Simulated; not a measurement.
# La2O6S2, a composed functional: a self-consistent calculation at fixed positions

Program: an electronic-structure code (development build), plane waves with its own PAW datasets. The cell is a known structure type with other elements put in, at an estimated volume. It was generated, and needn't be a real material.

## Input

Lengths are in Å, energies in eV and positions fractional. Keys for the starting density, mixing and convergence are left out.

```yaml
crystal:
  lattice:
    - [2.872134, 4.974677, 0.0]
    - [-2.872134, 4.974677, 0.0]
    - [0.0, -3.316451, 5.958224]
  atoms:
    - { symbol: La, position: [0.0, 0.0, 0.0] }
    - { symbol: La, position: [0.5, 0.5, 0.5] }
    - { symbol: O, position: [0.95, 0.25, 0.75] }
    - { symbol: O, position: [0.55, 0.95, 0.75] }
    - { symbol: O, position: [0.25, 0.55, 0.75] }
    - { symbol: O, position: [0.05, 0.75, 0.25] }
    - { symbol: O, position: [0.45, 0.05, 0.25] }
    - { symbol: O, position: [0.75, 0.45, 0.25] }
    - { symbol: S, position: [0.25, 0.25, 0.75] }
    - { symbol: S, position: [0.75, 0.75, 0.25] }
kpoints:
  mp_grid: { grid: [2, 2, 2], shift: [0, 0, 0] }
magnetization:
  spin_polarized: false
scf:
  occupations: { method: gaussian, width: 0.2815 }
hamiltonian:
  pseudopotentials: { kind: paw }
  xc: { preset: r2scan0, exx: 0.323 }
basis:
  ecutwfc: 500
```

## Result

The hybrid ran on the mesh above. Its free energy and density were then corrected to a 4×4×3 mesh, by adding the change that an r2SCAN run showed between the two meshes.

- Free energy: -17748.2579 eV per cell, -1774.8258 eV per atom (its zero depends on the PAW datasets)
- Valence electrons: 70
- k-points at the start of the run: 4
- Spin: not polarised

Electrons near each atom are the smooth valence density's integral over a sphere (radii in Å: La 1.40, O 0.95, S 1.32). The spheres may overlap, only waves up to 11 Å⁻¹ are summed, and the values aren't ionic charges.

| Atom | Electrons |
|---|---|
| La 1 | 8.01 |
| La 2 | 8.01 |
| O 3 | 5.76 |
| O 4 | 5.76 |
| O 5 | 5.76 |
| O 6 | 5.76 |
| O 7 | 5.76 |
| O 8 | 5.76 |
| S 9 | 6.28 |
| S 10 | 6.28 |

Long-wave Fourier components of the smooth valence density, as its integral over the cell times exp(-iG·r), in electrons:

| h k l | d, Å | Re | Im |
|---|---|---|---|
| 1 0 -1 | 4.347 | 0.95 | 0.00 |
| 0 1 -1 | 4.347 | 0.95 | 0.00 |
| 1 1 0 | 4.347 | 0.95 | 0.00 |
| 1 0 1 | 3.324 | 18.2 | 0.00 |
| 1 1 -2 | 3.324 | 18.2 | 0.00 |
| 0 1 1 | 3.324 | 18.2 | 0.00 |
| 0 0 2 | 2.979 | -23.3 | 0.00 |
| 1 -1 0 | 2.872 | -0.50 | 0.00 |
| 2 1 -1 | 2.872 | -0.50 | 0.00 |
| 1 2 -1 | 2.872 | -0.50 | 0.00 |
| 2 1 0 | 2.587 | 20.3 | 0.00 |
| 2 1 -2 | 2.587 | -20.3 | 0.00 |
| 1 2 0 | 2.587 | -20.3 | 0.00 |
| 1 2 -2 | 2.587 | 20.3 | 0.00 |

This state isn't known to be the ground state.
